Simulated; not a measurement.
# Au4Rb4Se4, r2SCAN: a self-consistent calculation at fixed positions

Program: an electronic-structure code (development build), plane waves with its own PAW datasets. The cell is a slab in vacuum. It was generated, and needn't be a real material.

## Input

Lengths are in Å, energies in eV and positions fractional. Keys for the starting density, mixing and convergence are left out.

```yaml
crystal:
  lattice:
    - [5.487554, 0.0, 0.0]
    - [-1.091817, -5.359667, 0.0]
    - [0.0, 0.0, 29.18801917]
  atoms:
    - { symbol: Au, position: [0.004932, 0.002148, 0.41061994] }
    - { symbol: Au, position: [0.997583, 0.012575, 0.65026578] }
    - { symbol: Au, position: [0.972706, 0.004556, 0.29121538] }
    - { symbol: Au, position: [0.981676, 0.983522, 0.52999111] }
    - { symbol: Rb, position: [0.626443, 0.370181, 0.3474816] }
    - { symbol: Rb, position: [0.615478, 0.370535, 0.58587941] }
    - { symbol: Rb, position: [0.350682, 0.627041, 0.46870373] }
    - { symbol: Rb, position: [0.37315, 0.644466, 0.70611541] }
    - { symbol: Se, position: [0.189829, 0.77769, 0.35206506] }
    - { symbol: Se, position: [0.212882, 0.804348, 0.58972371] }
    - { symbol: Se, position: [0.785972, 0.178686, 0.46877316] }
    - { symbol: Se, position: [0.784063, 0.203301, 0.70878462] }
kpoints:
  mp_grid: { grid: [4, 4, 1], shift: [0.5, 0.5, 0.0] }
magnetization:
  spin_polarized: false
scf:
  occupations: { method: fermi_dirac, width: 0.0309 }
  lower_state_search: "off"
hamiltonian:
  pseudopotentials: { kind: paw }
  xc: r2scan
efield:
  axis: 3
  dipole_correction: true
  amplitude: 0.177
basis:
  ecutwfc: 500
```

## Result

- Free energy: -87685.6155 eV per cell, -7307.1346 eV per atom (its zero depends on the PAW datasets)
- Energy extrapolated to zero smearing: -87685.5900 eV per cell
- Valence electrons: 176
- k-points at the start of the run: 8
- Spin: not polarised

Electrons near each atom are the smooth valence density's integral over a sphere (radii in Å: Au 1.40, Rb 1.40, Se 1.40). The spheres may overlap, only waves up to 11 Å⁻¹ are summed, and the values aren't ionic charges.

| Atom | Electrons |
|---|---|
| Au 1 | 17.92 |
| Au 2 | 17.85 |
| Au 3 | 17.70 |
| Au 4 | 17.89 |
| Rb 5 | 7.44 |
| Rb 6 | 7.45 |
| Rb 7 | 7.45 |
| Rb 8 | 7.45 |
| Se 9 | 15.02 |
| Se 10 | 15.09 |
| Se 11 | 15.19 |
| Se 12 | 14.97 |

Long-wave Fourier components of the smooth valence density, as the integral over the cell of the density times exp(-iG·r), in electrons:

| h k l | d, Å | Re | Im |
|---|---|---|---|
| 0 0 1 | 29.188 | -117 | 2.65 |
| 0 0 2 | 14.594 | 8.25 | -0.21 |
| 0 0 3 | 9.729 | 38.5 | -3.48 |
| 0 0 4 | 7.297 | -8.39 | 1.79 |
| 0 0 5 | 5.838 | -22.5 | 3.20 |
| 1 0 0 | 5.377 | 60.9 | 4.23 |
| 0 1 0 | 5.360 | 64.1 | 0.90 |
| 1 0 1 | 5.288 | -47.5 | -10.3 |
| 1 0 -1 | 5.288 | -33.7 | 10.6 |
| 0 1 1 | 5.271 | -33.9 | -9.78 |
| 0 1 -1 | 5.271 | -52.4 | 3.13 |
| 1 0 2 | 5.045 | 3.43 | 1.00 |
| 1 0 -2 | 5.045 | 2.01 | -6.69 |
| 0 1 2 | 5.031 | 2.67 | 3.20 |

This state isn't known to be the ground state.
